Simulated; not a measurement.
# TiCo, a composed functional: a self-consistent calculation at fixed positions

Program: an electronic-structure code (development build), plane waves with its own PAW datasets. The cell is a known structure type with other elements put in, then strained and with its atoms displaced. It was generated, and needn't be a real material.

## Input

Lengths are in Å, energies in eV and positions fractional. Keys for the starting density, mixing and convergence are left out.

```yaml
crystal:
  lattice:
    - [2.95081, 0.017079, 0.046121]
    - [0.017079, 3.055753, -0.000883]
    - [0.046121, -0.000883, 2.981614]
  atoms:
    - { symbol: Ti, position: [0.461088, 0.479948, 0.48779] }
    - { symbol: Co, position: [0.005845, 0.992542, 0.98208] }
kpoints:
  mp_grid: { grid: [4, 4, 4], shift: [0, 0, 0] }
magnetization:
  spin_polarized: false
scf:
  occupations: { method: fermi_dirac }
hamiltonian:
  pseudopotentials: { kind: paw }
  xc: { preset: r2scan0, exx: 0.167 }
basis:
  ecutwfc: 500
```

## Result

The hybrid ran on the mesh above. Its free energy and density were then corrected to a 6×6×6 mesh, by adding the change that an r2SCAN run showed between the two meshes.

- Free energy: -7632.8616 eV per cell, -3816.4308 eV per atom (its zero depends on the PAW datasets)
- Valence electrons: 29
- k-points at the start of the run: 36
- Spin: not polarised

Electrons near each atom are the smooth valence density's integral over a sphere (radii in Å: Ti 1.40, Co 1.39). The spheres may overlap, only waves up to 11 Å⁻¹ are summed, and the values aren't ionic charges.

| Atom | Electrons |
|---|---|
| Ti 1 | 11.06 |
| Co 2 | 16.96 |

Long-wave Fourier components of the smooth valence density, as its integral over the cell times exp(-iG·r), in electrons:

| h k l | d, Å | Re | Im |
|---|---|---|---|
| 0 1 0 | 3.056 | 5.52 | -0.33 |
| 0 0 1 | 2.981 | 5.38 | 0.88 |
| 1 0 0 | 2.950 | 5.69 | -2.21 |
| 0 1 -1 | 2.135 | 15.1 | -0.41 |
| 1 1 0 | 2.134 | 14.9 | 1.95 |
| 0 1 1 | 2.133 | 14.9 | 2.62 |
| 1 0 1 | 2.130 | 14.9 | 2.37 |
| 1 -1 0 | 2.110 | 15.0 | -0.24 |
| 1 0 -1 | 2.065 | 14.5 | -0.65 |
| 1 1 1 | 1.754 | 4.75 | -0.68 |
| 1 -1 1 | 1.741 | 4.48 | -0.52 |
| 1 1 -1 | 1.718 | 4.50 | -1.94 |
| 1 -1 -1 | 1.704 | 4.21 | -1.74 |
| 0 2 0 | 1.528 | 10.1 | 1.44 |

This state isn't known to be the ground state.
